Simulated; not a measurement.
# Mg, PBE: a self-consistent calculation at fixed positions

Program: an electronic-structure code (development build), plane waves with its own PAW datasets. The system is an isolated atom, molecule or cluster in a periodic box.

## Input

Lengths are in Å, energies in eV and positions fractional. Keys for the starting density, mixing and convergence are left out.

```yaml
crystal:
  lattice:
    - [6.295869, 0.0, 0.0]
    - [0.0, 6.86109, 0.0]
    - [0.0, 0.0, 7.098845]
  atoms:
    - { symbol: Mg, position: [0.036712, 0.261545, 0.139517] }
kpoints:
  mp_grid: { grid: [1, 1, 1], shift: [0.0, 0.0, 0.0] }
magnetization:
  spin_polarized: false
scf:
  occupations: { method: fermi_dirac }
  lower_state_search: "off"
hamiltonian:
  pseudopotentials: { kind: paw }
  xc: pbe
basis:
  ecutwfc: 420
```

## Result

- Free energy: -1922.6300 eV per cell, -1922.6300 eV per atom (its zero depends on the PAW datasets)
- Energy extrapolated to zero smearing: -1922.6300 eV per cell
- Valence electrons: 10
- k-points at the start of the run: 1
- Spin: not polarised

Electrons near each atom are the smooth valence density's integral over a sphere (radii in Å: Mg 1.40). The spheres may overlap, only waves up to 11 Å⁻¹ are summed, and the values aren't ionic charges.

| Atom | Electrons |
|---|---|
| Mg 1 | 8.66 |

Long-wave Fourier components of the smooth valence density, as its integral over the cell times exp(-iG·r), in electrons:

| h k l | d, Å | Re | Im |
|---|---|---|---|
| 0 0 1 | 7.099 | 5.80 | -6.97 |
| 0 1 0 | 6.861 | -0.65 | -8.98 |
| 1 0 0 | 6.296 | 8.59 | -2.02 |
| 0 1 1 | 4.933 | -6.81 | -4.88 |
| 0 1 -1 | 4.933 | 6.03 | -5.81 |
| 1 0 1 | 4.710 | 3.69 | -7.38 |
| 1 0 -1 | 4.710 | 6.59 | 4.97 |
| 1 1 0 | 4.639 | -2.45 | -7.84 |
| 1 -1 0 | 4.639 | 1.29 | 8.12 |
| 1 1 1 | 3.883 | -7.20 | -2.97 |
| 1 1 -1 | 3.883 | 4.23 | -6.54 |
| 1 -1 1 | 3.883 | 6.70 | 3.98 |
| 1 -1 -1 | 3.883 | -5.13 | 5.86 |
| 0 0 2 | 3.549 | -1.38 | -7.46 |

This state isn't known to be the ground state.
